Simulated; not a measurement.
# Ag6Se4Rb2, a composed functional: a self-consistent calculation at fixed positions

Program: an electronic-structure code (development build), plane waves with its own PAW datasets. The cell is strained, with displaced atoms. It was generated, and needn't be a real material.

## Input

Lengths are in Å, energies in eV and positions fractional. Keys for the starting density, mixing and convergence are left out.

```yaml
crystal:
  lattice:
    - [0.047743, 4.504124, -0.002293]
    - [8.281266, -2.161852, -0.061464]
    - [3.64138, 0.043102, -7.914367]
  atoms:
    - { symbol: Ag, position: [0.069321, 0.102142, 0.608009] }
    - { symbol: Ag, position: [0.955792, 0.889164, 0.395546] }
    - { symbol: Se, position: [0.517169, 0.057196, 0.777092] }
    - { symbol: Se, position: [0.481673, 0.945998, 0.22845] }
    - { symbol: Ag, position: [0.594074, 0.181265, 0.362478] }
    - { symbol: Ag, position: [0.393753, 0.81932, 0.631143] }
    - { symbol: Ag, position: [0.68895, 0.384821, 0.557276] }
    - { symbol: Ag, position: [0.285295, 0.614226, 0.433912] }
    - { symbol: Se, position: [0.180802, 0.394358, 0.304857] }
    - { symbol: Se, position: [0.80186, 0.597691, 0.702496] }
    - { symbol: Rb, position: [0.165213, 0.275885, 0.9625] }
    - { symbol: Rb, position: [0.871709, 0.734099, 0.04865] }
kpoints:
  mp_grid: { grid: [4, 3, 3], shift: [0.0, 0.5, 0.5] }
magnetization:
  spin_polarized: false
scf:
  occupations: { method: fermi_dirac }
  lower_state_search: "off"
hamiltonian:
  pseudopotentials: { kind: paw }
  xc: { exchange: { rpbe: 0.23, rpw86: 0.77 }, correlation: pbe }
basis:
  ecutwfc: 420
```

## Result

- Free energy: -74350.7914 eV per cell, -6195.8993 eV per atom (its zero depends on the PAW datasets)
- Energy extrapolated to zero smearing: -74350.7847 eV per cell
- Valence electrons: 196
- k-points at the start of the run: 19
- Spin: not polarised

Electrons near each atom are the smooth valence density's integral over a sphere (radii in Å: Ag 1.40, Se 1.40, Rb 1.40). The spheres may overlap, only waves up to 11 Å⁻¹ are summed, and the values aren't ionic charges.

| Atom | Electrons |
|---|---|
| Ag 1 | 18.08 |
| Ag 2 | 18.10 |
| Se 3 | 15.06 |
| Se 4 | 15.08 |
| Ag 5 | 18.04 |
| Ag 6 | 18.01 |
| Ag 7 | 18.12 |
| Ag 8 | 18.13 |
| Se 9 | 15.03 |
| Se 10 | 14.99 |
| Rb 11 | 7.46 |
| Rb 12 | 7.46 |

Long-wave Fourier components of the smooth valence density, as its integral over the cell times exp(-iG·r), in electrons:

| h k l | d, Å | Re | Im |
|---|---|---|---|
| 0 0 1 | 7.887 | -74.3 | -1.43 |
| 0 1 0 | 7.518 | 18.1 | -0.17 |
| 0 1 1 | 7.171 | -1.45 | -0.27 |
| 0 1 -1 | 4.560 | 7.08 | -0.84 |
| 1 0 0 | 4.337 | -14.5 | -4.38 |
| 0 1 2 | 4.330 | -7.21 | -0.96 |
| 1 -1 0 | 4.292 | -20.6 | -6.02 |
| 0 2 1 | 4.145 | 22.6 | 0.95 |
| 1 0 1 | 4.015 | -12.2 | 0.76 |
| 1 -1 -1 | 3.976 | -12.9 | 0.08 |
| 0 0 2 | 3.943 | -10.5 | 1.99 |
| 0 2 0 | 3.759 | 7.67 | 1.08 |
| 1 0 -1 | 3.617 | 15.1 | 3.96 |
| 1 -1 1 | 3.592 | 27.4 | 5.15 |

This state isn't known to be the ground state.
